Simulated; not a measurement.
# Si4Ru4Gd2, r2SCAN: a self-consistent calculation at fixed positions

Program: an electronic-structure code (development build), plane waves with its own PAW datasets. The cell is a crystal's, with a point defect. It was generated, and needn't be a real material.

## Input

Lengths are in Å, energies in eV and positions fractional. Keys for the starting density, mixing and convergence are left out.

```yaml
crystal:
  lattice:
    - [-2.227983, 2.106558, 4.915136]
    - [4.136804, -0.016342, -0.132266]
    - [2.1953, 6.077534, -4.823649]
  atoms:
    - { symbol: Si, position: [0.127934, 0.270017, 0.61791] }
    - { symbol: Ru, position: [0.619738, 0.245978, 0.125816] }
    - { symbol: Ru, position: [0.382417, 0.766466, 0.87878] }
    - { symbol: Ru, position: [0.881414, 0.764127, 0.368421] }
    - { symbol: Gd, position: [0.999264, 0.002266, 0.999478] }
    - { symbol: Gd, position: [0.495052, 0.993914, 0.49484] }
    - { symbol: Si, position: [0.058263, 0.393891, 0.316903] }
    - { symbol: Si, position: [0.559914, 0.37285, 0.820628] }
    - { symbol: Ru, position: [0.427913, 0.613643, 0.176991] }
    - { symbol: Si, position: [0.921629, 0.612377, 0.684199] }
kpoints:
  mp_grid: { grid: [4, 5, 3], shift: [0.0, 0.0, 0.5] }
magnetization:
  spin_polarized: false
scf:
  occupations: { method: fermi_dirac }
  lower_state_search: standard
hamiltonian:
  pseudopotentials: { kind: paw }
  xc: r2scan
basis:
  ecutwfc: 500
```

## Result

- Free energy: -44798.9131 eV per cell, -4479.8913 eV per atom (its zero depends on the PAW datasets)
- Energy extrapolated to zero smearing: -44798.7235 eV per cell
- Valence electrons: 116
- k-points at the start of the run: 31
- Spin: not polarised

Electrons near each atom are the smooth valence density's integral over a sphere (radii in Å: Si 1.40, Ru 1.40, Gd 1.40). The spheres may overlap, only waves up to 11 Å⁻¹ are summed, and the values aren't ionic charges.

| Atom | Electrons |
|---|---|
| Si 1 | 3.66 |
| Ru 2 | 15.65 |
| Ru 3 | 15.66 |
| Ru 4 | 15.57 |
| Gd 5 | 15.90 |
| Gd 6 | 15.91 |
| Si 7 | 4.11 |
| Si 8 | 4.08 |
| Ru 9 | 15.77 |
| Si 10 | 3.74 |

Long-wave Fourier components of the smooth valence density, as its integral over the cell times exp(-iG·r), in electrons:

| h k l | d, Å | Re | Im |
|---|---|---|---|
| 0 0 1 | 7.474 | 13.8 | -19.6 |
| 1 0 0 | 5.107 | -17.6 | 2.34 |
| 1 0 -1 | 4.818 | -13.3 | -9.43 |
| 1 -1 -1 | 3.886 | 13.3 | 16.8 |
| 1 0 1 | 3.796 | 10.6 | -3.29 |
| 0 0 2 | 3.737 | 13.9 | 3.01 |
| 0 1 0 | 3.712 | 14.3 | 16.2 |
| 1 -1 0 | 3.677 | -3.39 | 2.17 |
| 0 1 1 | 3.582 | -3.25 | 1.83 |
| 1 0 -2 | 3.458 | 1.06 | -11.8 |
| 1 -1 -2 | 3.257 | -3.25 | -6.33 |
| 0 1 -1 | 3.117 | -1.86 | -9.36 |
| 1 -1 1 | 2.917 | 3.55 | -0.25 |
| 0 1 2 | 2.897 | 3.30 | 4.12 |

This state isn't known to be the ground state.
